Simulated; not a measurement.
# Ga2I6, a composed functional: a self-consistent calculation at fixed positions

Program: an electronic-structure code (development build), plane waves with its own PAW datasets. The cell is a known structure type with other elements put in, at an estimated volume, with no exact symmetry. It was generated, and needn't be a real material.

## Input

Lengths are in Å, energies in eV and positions fractional. Keys for the starting density, mixing and convergence are left out.

```yaml
crystal:
  lattice:
    - [6.71082155, -0.0329714, 0.00300143]
    - [-0.0329714, 6.55483487, 0.01790282]
    - [0.00300143, 0.01790282, 6.71276643]
  atoms:
    - { symbol: Ga, position: [0.012885, 0.973783, 0.973538] }
    - { symbol: Ga, position: [0.489175, 0.516739, 0.48475] }
    - { symbol: I, position: [0.227612, 0.009388, 0.51072] }
    - { symbol: I, position: [0.499651, 0.739533, 0.001618] }
    - { symbol: I, position: [0.749602, 0.978634, 0.49294] }
    - { symbol: I, position: [0.511992, 0.253424, 0.987063] }
    - { symbol: I, position: [0.027624, 0.520541, 0.780028] }
    - { symbol: I, position: [0.995643, 0.503183, 0.242848] }
kpoints:
  mp_grid: { grid: [3, 3, 3], shift: [0.0, 0.0, 0.0] }
magnetization:
  spin_polarized: false
scf:
  occupations: { method: tetrahedron }
  lower_state_search: "off"
hamiltonian:
  pseudopotentials: { kind: paw }
  xc: { exchange: { slater: 0.34, rpbe: 0.66 }, correlation: lda }
basis:
  ecutwfc: 420
```

## Result

- Free energy: -52600.9990 eV per cell, -6575.1249 eV per atom (its zero depends on the PAW datasets)
- Valence electrons: 128
- k-points at the start of the run: 14
- Spin: not polarised

Electrons near each atom are the smooth valence density's integral over a sphere (radii in Å: Ga 1.40, I 1.40). The spheres may overlap, only waves up to 11 Å⁻¹ are summed, and the values aren't ionic charges.

| Atom | Electrons |
|---|---|
| Ga 1 | 11.45 |
| Ga 2 | 11.42 |
| I 3 | 15.01 |
| I 4 | 15.03 |
| I 5 | 15.01 |
| I 6 | 15.02 |
| I 7 | 15.01 |
| I 8 | 15.02 |

Long-wave Fourier components of the smooth valence density, as its integral over the cell times exp(-iG·r), in electrons:

| h k l | d, Å | Re | Im |
|---|---|---|---|
| 0 0 1 | 6.713 | 3.42 | 1.97 |
| 1 0 0 | 6.711 | 1.87 | -2.68 |
| 0 1 0 | 6.554 | -1.39 | 6.45 |
| 1 0 1 | 4.748 | -0.13 | 1.84 |
| 1 0 -1 | 4.744 | -8.42 | -1.27 |
| 1 -1 0 | 4.712 | -1.18 | -0.67 |
| 0 1 1 | 4.702 | -10.1 | 3.38 |
| 0 1 -1 | 4.677 | -9.52 | -3.46 |
| 1 1 0 | 4.666 | -3.22 | 4.28 |
| 1 -1 -1 | 3.863 | -8.86 | -5.14 |
| 1 -1 1 | 3.851 | -4.99 | -3.30 |
| 1 1 1 | 3.839 | -3.72 | 3.55 |
| 1 1 -1 | 3.823 | 3.40 | 0.20 |
| 0 0 2 | 3.356 | 40.5 | 9.06 |

This state isn't known to be the ground state.
